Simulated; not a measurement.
# K13, a composed functional: a self-consistent calculation at fixed positions

Program: an electronic-structure code (development build), plane waves with its own PAW datasets. The system is an isolated atom, molecule or cluster in a periodic box.

## Input

Lengths are in Å, energies in eV and positions fractional. Keys for the starting density, mixing and convergence are left out.

```yaml
crystal:
  lattice:
    - [17.554979, 0.0, 0.0]
    - [0.0, 17.554979, 0.0]
    - [0.0, 0.0, 17.554979]
  atoms:
    - { symbol: K, position: [0.5, 0.5, 0.5] }
    - { symbol: K, position: [0.620130915, 0.379869085, 0.379869085] }
    - { symbol: K, position: [0.379869085, 0.620130915, 0.379869085] }
    - { symbol: K, position: [0.379869085, 0.379869085, 0.620130915] }
    - { symbol: K, position: [0.620130915, 0.620130915, 0.620130915] }
    - { symbol: K, position: [0.74026183, 0.25973817, 0.5] }
    - { symbol: K, position: [0.74026183, 0.5, 0.25973817] }
    - { symbol: K, position: [0.5, 0.74026183, 0.74026183] }
    - { symbol: K, position: [0.25973817, 0.5, 0.25973817] }
    - { symbol: K, position: [0.5, 0.25973817, 0.25973817] }
    - { symbol: K, position: [0.25973817, 0.25973817, 0.5] }
    - { symbol: K, position: [0.74026183, 0.74026183, 0.5] }
    - { symbol: K, position: [0.74026183, 0.5, 0.74026183] }
kpoints:
  mp_grid: { grid: [1, 1, 1], shift: [0.0, 0.0, 0.0] }
magnetization:
  spin_polarized: true
scf:
  occupations: { method: fermi_dirac, width: 0.0123 }
hamiltonian:
  pseudopotentials: { kind: paw }
  xc: { exchange: { slater: 0.36, b88: 0.64 }, correlation: lyp }
basis:
  ecutwfc: 420
```

## Result

- Free energy: -19748.2826 eV per cell, -1519.0987 eV per atom (its zero depends on the PAW datasets)
- Energy extrapolated to zero smearing: -19748.2813 eV per cell
- Valence electrons: 117
- k-points at the start of the run: 1
- Spin: collinear
- Total spin moment of the cell: about -1.0 μB

Electrons near each atom are the smooth valence density's integral over a sphere (radii in Å: K 1.40). The spheres may overlap, only waves up to 11 Å⁻¹ are summed, and the values aren't ionic charges. The spin moments are the program's own, from other spheres that don't overlap.

| Atom | Electrons | Spin moment, μB |
|---|---|---|
| K 1 | 7.82 | -0.02 |
| K 2 | 7.82 | 0.00 |
| K 3 | 7.80 | 0.00 |
| K 4 | 7.80 | 0.00 |
| K 5 | 7.82 | -0.02 |
| K 6 | 7.79 | 0.04 |
| K 7 | 7.79 | 0.04 |
| K 8 | 7.79 | -0.07 |
| K 9 | 7.79 | -0.02 |
| K 10 | 7.79 | 0.02 |
| K 11 | 7.79 | -0.02 |
| K 12 | 7.79 | -0.06 |
| K 13 | 7.79 | -0.06 |

Long-wave Fourier components of the smooth valence density, as its integral over the cell times exp(-iG·r), in electrons:

| h k l | d, Å | Re | Im |
|---|---|---|---|
| 0 0 1 | 17.555 | -63.4 | -8.75 |
| 0 1 0 | 17.555 | -63.4 | -8.75 |
| 1 0 0 | 17.555 | -55.2 | 17.4 |
| 0 1 1 | 12.413 | 13.2 | 17.1 |
| 0 1 -1 | 12.413 | 47.2 | 0.00 |
| 1 0 1 | 12.413 | 20.9 | -8.44 |
| 1 0 -1 | 12.413 | 38.1 | -9.66 |
| 1 1 0 | 12.413 | 20.9 | -8.44 |
| 1 -1 0 | 12.413 | 38.1 | -9.66 |
| 1 1 1 | 10.135 | 11.8 | -10.8 |
| 1 1 -1 | 10.135 | -38.1 | 12.0 |
| 1 -1 1 | 10.135 | -38.1 | 12.0 |
| 1 -1 -1 | 10.135 | -21.6 | -8.46 |
| 0 0 2 | 8.777 | -5.87 | 0.96 |

This state isn't known to be the ground state.
